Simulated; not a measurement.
# S2Rb, r2SCAN: a self-consistent calculation at fixed positions

Program: an electronic-structure code (development build), plane waves with its own PAW datasets. The cell is a crystal's, with a point defect. It was generated, and needn't be a real material.

## Input

Lengths are in Å, energies in eV and positions fractional. Keys for the starting density, mixing and convergence are left out.

```yaml
crystal:
  lattice:
    - [2.088291, 3.541576, 0.005028]
    - [-2.107397, 3.552607, -0.010933]
    - [0.036358, -2.371133, 7.598649]
  atoms:
    - { symbol: S, position: [0.209026, 0.143579, 0.676904] }
    - { symbol: S, position: [0.857911, 0.740841, 0.31909] }
    - { symbol: Rb, position: [0.966844, 0.864228, 0.01319] }
kpoints:
  mp_grid: { grid: [5, 5, 3], shift: [0.5, 0.5, 0.5] }
magnetization:
  spin_polarized: false
scf:
  occupations: { method: fermi_dirac }
  lower_state_search: "off"
hamiltonian:
  pseudopotentials: { kind: paw }
  xc: r2scan
basis:
  ecutwfc: 500
```

## Result

- Free energy: -5086.9248 eV per cell, -1695.6416 eV per atom (its zero depends on the PAW datasets)
- Energy extrapolated to zero smearing: -5086.7815 eV per cell
- Valence electrons: 21
- k-points at the start of the run: 38
- Spin: not polarised

Electrons near each atom are the smooth valence density's integral over a sphere (radii in Å: S 1.32, Rb 1.40). The spheres may overlap, only waves up to 11 Å⁻¹ are summed, and the values aren't ionic charges.

| Atom | Electrons |
|---|---|
| S 1 | 4.80 |
| S 2 | 4.87 |
| Rb 3 | 7.49 |

Long-wave Fourier components of the smooth valence density, as its integral over the cell times exp(-iG·r), in electrons:

| h k l | d, Å | Re | Im |
|---|---|---|---|
| 0 0 1 | 7.596 | 2.91 | -0.70 |
| 0 0 2 | 3.798 | 0.63 | -0.94 |
| 0 1 0 | 3.571 | 5.15 | 4.52 |
| 1 0 0 | 3.562 | 7.81 | 0.45 |
| 1 1 -1 | 3.506 | -0.02 | 4.23 |
| 0 1 -1 | 3.457 | -2.84 | 1.85 |
| 1 0 -1 | 3.429 | -1.27 | 2.74 |
| 1 1 0 | 3.385 | -2.04 | 3.53 |
| 1 0 1 | 3.053 | 7.45 | -0.10 |
| 0 1 1 | 3.045 | 6.66 | 4.39 |
| 1 1 -2 | 3.013 | 6.36 | 4.57 |
| 0 1 -2 | 2.845 | 4.30 | 4.04 |
| 1 0 -2 | 2.818 | 5.22 | 0.95 |
| 1 1 1 | 2.797 | 6.24 | 3.84 |

This state isn't known to be the ground state.
